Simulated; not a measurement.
# Se4Tl2Fe, r2SCAN with spin-orbit coupling: a self-consistent calculation at fixed positions

Program: an electronic-structure code (development build), plane waves with its own PAW datasets. The cell is a crystal's, with a point defect. It was generated, and needn't be a real material.

## Input

Lengths are in Å, energies in eV and positions fractional. Keys for the starting density, mixing and convergence are left out.

```yaml
crystal:
  lattice:
    - [0.027664, 5.522905, 0.051303]
    - [6.07097, -2.731286, -0.031506]
    - [3.417482, -0.041666, -6.393954]
  atoms:
    - { symbol: Se, position: [0.531949, 0.09514, 0.722184] }
    - { symbol: Se, position: [0.543217, 0.999833, 0.224657] }
    - { symbol: Tl, position: [0.214547, 0.363833, 0.373377] }
    - { symbol: Tl, position: [0.865083, 0.655872, 0.6668] }
    - { symbol: Fe, position: [0.793727, 0.001801, 0.0122], spin: 4, spin_axis: [0.47137, -0.00575, -0.88192] }
    - { symbol: Se, position: [0.196117, 0.358236, 0.882352] }
    - { symbol: Se, position: [0.81809, 0.651315, 0.110937] }
kpoints:
  mp_grid: { grid: [4, 4, 3], shift: [0.5, 0.0, 0.5] }
magnetization:
  noncollinear: true
  spin_orbit: true
scf:
  occupations: { method: fermi_dirac }
hamiltonian:
  pseudopotentials: { kind: paw_fr }
  xc: r2scan
basis:
  ecutwfc: 500
```

## Result

- Free energy: -49235.5343 eV per cell, -7033.6478 eV per atom (its zero depends on the PAW datasets)
- Energy extrapolated to zero smearing: -49235.4752 eV per cell
- Valence electrons: 106
- k-points at the start of the run: 48
- Spin: spinor wavefunctions
- Total spin moment of the cell: about (1.0, 0.0, -1.8) μB

Electrons near each atom are the smooth valence density's integral over a sphere (radii in Å: Se 1.40, Tl 1.40, Fe 1.40). The spheres may overlap, only waves up to 11 Å⁻¹ are summed, and the values aren't ionic charges. The spin moments are the program's own, under a smooth weight round each atom that overlaps its neighbours', so an atom can show some of a neighbour's spin and they needn't add up to the total.

| Atom | Electrons | Spin moment (x, y, z), μB |
|---|---|---|
| Se 1 | 14.76 | -0.11, 0.00, 0.21 |
| Se 2 | 15.06 | 0.00, 0.00, 0.00 |
| Tl 3 | 11.12 | 0.00, 0.00, 0.00 |
| Tl 4 | 11.13 | 0.00, 0.00, 0.00 |
| Fe 5 | 16.03 | 1.16, -0.01, -2.17 |
| Se 6 | 14.89 | -0.05, 0.00, 0.08 |
| Se 7 | 15.00 | 0.00, 0.00, 0.00 |

Long-wave Fourier components of the smooth valence density, as its integral over the cell times exp(-iG·r), in electrons:

| h k l | d, Å | Re | Im |
|---|---|---|---|
| 0 0 1 | 6.390 | 23.1 | 1.03 |
| 0 1 1 | 5.617 | 18.7 | -1.25 |
| 0 1 0 | 5.363 | 10.2 | -6.70 |
| 1 0 0 | 4.945 | -3.80 | 17.0 |
| 1 -1 0 | 4.875 | 0.20 | 9.89 |
| 1 -1 -1 | 4.396 | 0.82 | 14.3 |
| 1 0 1 | 4.358 | 12.1 | 18.5 |
| 0 1 2 | 3.590 | 20.5 | -7.34 |
| 1 0 -1 | 3.578 | 0.81 | 11.9 |
| 1 -1 1 | 3.505 | 14.6 | 11.0 |
| 0 1 -1 | 3.394 | -1.65 | 6.15 |
| 1 1 1 | 3.271 | -11.8 | 9.53 |
| 1 -2 -1 | 3.246 | -18.6 | 9.08 |
| 0 0 2 | 3.195 | -10.6 | -8.22 |

This state isn't known to be the ground state.
